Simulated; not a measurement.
# AlNSn2SCH8, PBE: a self-consistent calculation at fixed positions

Program: an electronic-structure code (development build), plane waves with its own PAW datasets. The system is an isolated atom, molecule or cluster in a periodic box.

## Input

Lengths are in Å, energies in eV and positions fractional. Keys for the starting density, mixing and convergence are left out.

```yaml
crystal:
  lattice:
    - [14.793222, 0.0, 0.0]
    - [0.0, 15.056044, 0.0]
    - [0.0, 0.0, 13.85636]
  atoms:
    - { symbol: Al, position: [0.610294044, 0.669411091, 0.560738285] }
    - { symbol: "N", position: [0.615630222, 0.613793042, 0.43689553] }
    - { symbol: Sn, position: [0.599827094, 0.493386167, 0.423413401] }
    - { symbol: S, position: [0.590269939, 0.409506908, 0.569752913] }
    - { symbol: Sn, position: [0.423487925, 0.388319744, 0.558088741] }
    - { symbol: C, position: [0.370456811, 0.49910985, 0.48335432] }
    - { symbol: H, position: [0.523195866, 0.70350151, 0.600683835] }
    - { symbol: H, position: [0.698233816, 0.69827828, 0.605470446] }
    - { symbol: H, position: [0.60208745, 0.440648026, 0.322169321] }
    - { symbol: H, position: [0.401419931, 0.29649849, 0.490593471] }
    - { symbol: H, position: [0.381594542, 0.383208166, 0.677830679] }
    - { symbol: H, position: [0.36349049, 0.484270304, 0.406525571] }
    - { symbol: H, position: [0.301766184, 0.518018204, 0.522342724] }
    - { symbol: H, position: [0.403460643, 0.557712403, 0.504638638] }
kpoints:
  mp_grid: { grid: [1, 1, 1], shift: [0.0, 0.0, 0.0] }
magnetization:
  spin_polarized: false
scf:
  occupations: { method: fixed }
  lower_state_search: "off"
hamiltonian:
  pseudopotentials: { kind: paw }
  xc: pbe
basis:
  ecutwfc: 420
```

## Result

- Free energy: -14246.2096 eV per cell, -1017.5864 eV per atom (its zero depends on the PAW datasets)
- Valence electrons: 54
- k-points at the start of the run: 1
- Spin: not polarised

Electrons near each atom are the smooth valence density's integral over a sphere (radii in Å: Al 1.40, N 1.02, Sn 1.40, S 1.32, C 1.06, H 0.66). The spheres may overlap, only waves up to 11 Å⁻¹ are summed, and the values aren't ionic charges.

| Atom | Electrons |
|---|---|
| Al 1 | 2.60 |
| N 2 | 4.86 |
| Sn 3 | 12.77 |
| S 4 | 5.30 |
| Sn 5 | 12.51 |
| C 6 | 4.39 |
| H 7 | 0.72 |
| H 8 | 0.72 |
| H 9 | 0.69 |
| H 10 | 0.66 |
| H 11 | 0.63 |
| H 12 | 0.86 |
| H 13 | 0.76 |
| H 14 | 0.91 |

Long-wave Fourier components of the smooth valence density, as its integral over the cell times exp(-iG·r), in electrons:

| h k l | d, Å | Re | Im |
|---|---|---|---|
| 0 1 0 | 15.056 | -43.2 | -6.34 |
| 1 0 0 | 14.793 | -41.8 | 5.39 |
| 0 0 1 | 13.856 | -47.0 | 0.56 |
| 1 1 0 | 10.552 | 26.3 | 2.14 |
| 1 -1 0 | 10.552 | 40.7 | -10.7 |
| 0 1 1 | 10.196 | 41.3 | 7.53 |
| 0 1 -1 | 10.196 | 34.1 | 3.56 |
| 1 0 1 | 10.113 | 41.4 | -4.64 |
| 1 0 -1 | 10.113 | 31.5 | -3.24 |
| 1 1 1 | 8.395 | -31.0 | -5.35 |
| 1 1 -1 | 8.395 | -14.9 | 0.28 |
| 1 -1 1 | 8.395 | -37.1 | 9.02 |
| 1 -1 -1 | 8.395 | -33.8 | 8.38 |
| 0 2 0 | 7.528 | 20.6 | 11.7 |

This state isn't known to be the ground state.
